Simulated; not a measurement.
# Cr2Gd2S4, r2SCAN +U: a self-consistent calculation at fixed positions

Program: an electronic-structure code (development build), plane waves with its own PAW datasets. The cell is a known structure type with other elements put in, at an estimated volume. It was generated, and needn't be a real material.

## Input

Lengths are in Å, energies in eV and positions fractional. Keys for the starting density, mixing and convergence are left out.

```yaml
crystal:
  lattice:
    - [3.78915359, 0.0, 0.0]
    - [-3.78915359, 6.56301639, 0.0]
    - [-1.89457679, 1.0938364, 6.82128109]
  atoms:
    - { symbol: Cr, position: [0.0, 0.0, 0.0], spin: 3.0 }
    - { symbol: Cr, position: [0.0, 0.5, 0.0], spin: -3.0 }
    - { symbol: Gd, position: [0.5, 0.25, 0.5], spin: 7.0 }
    - { symbol: Gd, position: [0.5, 0.75, 0.5], spin: -7.0 }
    - { symbol: S, position: [0.23463, 0.382685, 0.70389] }
    - { symbol: S, position: [0.23463, 0.882685, 0.70389] }
    - { symbol: S, position: [0.76537, 0.117315, 0.29611] }
    - { symbol: S, position: [0.76537, 0.617315, 0.29611] }
kpoints:
  mp_grid: { grid: [6, 3, 3], shift: [0.0, 0.0, 0.5] }
magnetization:
  spin_polarized: true
scf:
  occupations: { method: fermi_dirac }
hamiltonian:
  pseudopotentials: { kind: paw }
  xc: r2scan
  hubbard:
    projectors: all-electron-ortho-atomic
    sites:
      - { species: Cr, l: d, u_eff: 1.04 }
      - { species: Gd, l: f, u_eff: 6.07 }
basis:
  ecutwfc: 500
```

## Result

- Free energy: -29089.9615 eV per cell, -3636.2452 eV per atom (its zero depends on the PAW datasets)
- Energy extrapolated to zero smearing: -29089.9593 eV per cell
- Valence electrons: 88
- k-points at the start of the run: 28
- Spin: collinear
- Total spin moment of the cell: about 0.0 μB

Electrons near each atom are the smooth valence density's integral over a sphere (radii in Å: Cr 1.40, Gd 1.40, S 1.32). The spheres may overlap, only waves up to 11 Å⁻¹ are summed, and the values aren't ionic charges. The spin moments are the program's own, from other spheres that don't overlap.

| Atom | Electrons | Spin moment, μB |
|---|---|---|
| Cr 1 | 12.74 | 4.36 |
| Cr 2 | 12.74 | -4.36 |
| Gd 3 | 15.94 | 6.97 |
| Gd 4 | 15.94 | -6.97 |
| S 5 | 5.55 | -0.01 |
| S 6 | 5.55 | 0.01 |
| S 7 | 5.55 | -0.01 |
| S 8 | 5.55 | 0.01 |

Long-wave Fourier components of the smooth valence density, as its integral over the cell times exp(-iG·r), in electrons:

| h k l | d, Å | Re | Im |
|---|---|---|---|
| 0 0 1 | 6.821 | -12.0 | 0.00 |
| 0 0 2 | 3.411 | 32.5 | 0.00 |
| 0 2 0 | 3.240 | -1.10 | 0.00 |
| 1 -2 -1 | 3.240 | -1.09 | 0.00 |
| 1 0 0 | 3.240 | -1.09 | 0.00 |
| 0 2 1 | 3.125 | 29.6 | 0.00 |
| 1 0 -1 | 3.125 | 29.6 | 0.00 |
| 1 -2 0 | 3.125 | 29.6 | 0.00 |
| 0 2 -1 | 2.762 | 45.8 | 0.00 |
| 1 -2 -2 | 2.762 | 45.8 | 0.00 |
| 1 0 1 | 2.762 | 45.8 | 0.00 |
| 0 2 2 | 2.560 | 2.91 | 0.00 |
| 1 0 -2 | 2.560 | 2.93 | 0.00 |
| 1 -2 1 | 2.560 | 2.93 | 0.00 |

This state isn't known to be the ground state.
